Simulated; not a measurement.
# Rb2Cl6Sc2, PBE0: a self-consistent calculation at fixed positions

Program: an electronic-structure code (development build), plane waves with its own PAW datasets. The cell is a known structure type with other elements put in, at an estimated volume. It was generated, and needn't be a real material.

## Input

Lengths are in Å, energies in eV and positions fractional. Keys for the starting density, mixing and convergence are left out.

```yaml
crystal:
  lattice:
    - [7.199325, 0.0, 0.0]
    - [-3.599662, 6.234803, 0.0]
    - [0.0, 0.0, 6.1109]
  atoms:
    - { symbol: Rb, position: [0.3333, 0.6667, 0.75] }
    - { symbol: Rb, position: [0.6666, 0.3333, 0.25] }
    - { symbol: Cl, position: [0.164, 0.328, 0.25] }
    - { symbol: Cl, position: [0.836, 0.164, 0.75] }
    - { symbol: Cl, position: [0.672, 0.836, 0.25] }
    - { symbol: Cl, position: [0.836, 0.672, 0.75] }
    - { symbol: Cl, position: [0.164, 0.836, 0.25] }
    - { symbol: Cl, position: [0.328, 0.164, 0.75] }
    - { symbol: Sc, position: [0.0, 0.0, 0.0] }
    - { symbol: Sc, position: [0.0, 0.0, 0.5] }
kpoints:
  mp_grid: { grid: [2, 2, 2], shift: [0, 0, 0] }
magnetization:
  spin_polarized: false
scf:
  occupations: { method: fermi_dirac, width: 0.0238 }
hamiltonian:
  pseudopotentials: { kind: paw }
  xc: pbe0
basis:
  ecutwfc: 420
```

## Result

The hybrid ran on the mesh above. Its free energy and density were then corrected to a 3×3×3 mesh, by adding the change that a PBE run showed between the two meshes.

- Free energy: -17313.8503 eV per cell, -1731.3850 eV per atom (its zero depends on the PAW datasets)
- Valence electrons: 82
- k-points at the start of the run: 6
- Spin: not polarised

Electrons near each atom are the smooth valence density's integral over a sphere (radii in Å: Rb 1.40, Cl 1.28, Sc 1.40). The spheres may overlap, only waves up to 11 Å⁻¹ are summed, and the values aren't ionic charges.

| Atom | Electrons |
|---|---|
| Rb 1 | 7.43 |
| Rb 2 | 7.43 |
| Cl 3 | 6.29 |
| Cl 4 | 6.29 |
| Cl 5 | 6.29 |
| Cl 6 | 6.29 |
| Cl 7 | 6.29 |
| Cl 8 | 6.29 |
| Sc 9 | 9.69 |
| Sc 10 | 9.69 |

Long-wave Fourier components of the smooth valence density, as its integral over the cell times exp(-iG·r), in electrons:

| h k l | d, Å | Re | Im |
|---|---|---|---|
| 0 1 0 | 6.235 | 18.3 | 0.00 |
| 1 0 0 | 6.235 | 18.3 | 0.00 |
| 1 -1 0 | 6.235 | 18.3 | 0.00 |
| 0 1 1 | 4.364 | -1.65 | 0.00 |
| 0 1 -1 | 4.364 | 1.65 | 0.00 |
| 1 0 1 | 4.364 | 1.67 | 0.00 |
| 1 0 -1 | 4.364 | -1.67 | 0.00 |
| 1 -1 1 | 4.364 | -1.67 | 0.00 |
| 1 -1 -1 | 4.364 | 1.67 | 0.00 |
| 1 -2 0 | 3.600 | 16.0 | 0.00 |
| 1 1 0 | 3.600 | 16.0 | 0.00 |
| 2 -1 0 | 3.600 | 16.0 | 0.01 |
| 0 2 0 | 3.117 | -2.25 | 0.00 |
| 2 0 0 | 3.117 | -2.26 | 0.00 |

This state isn't known to be the ground state.
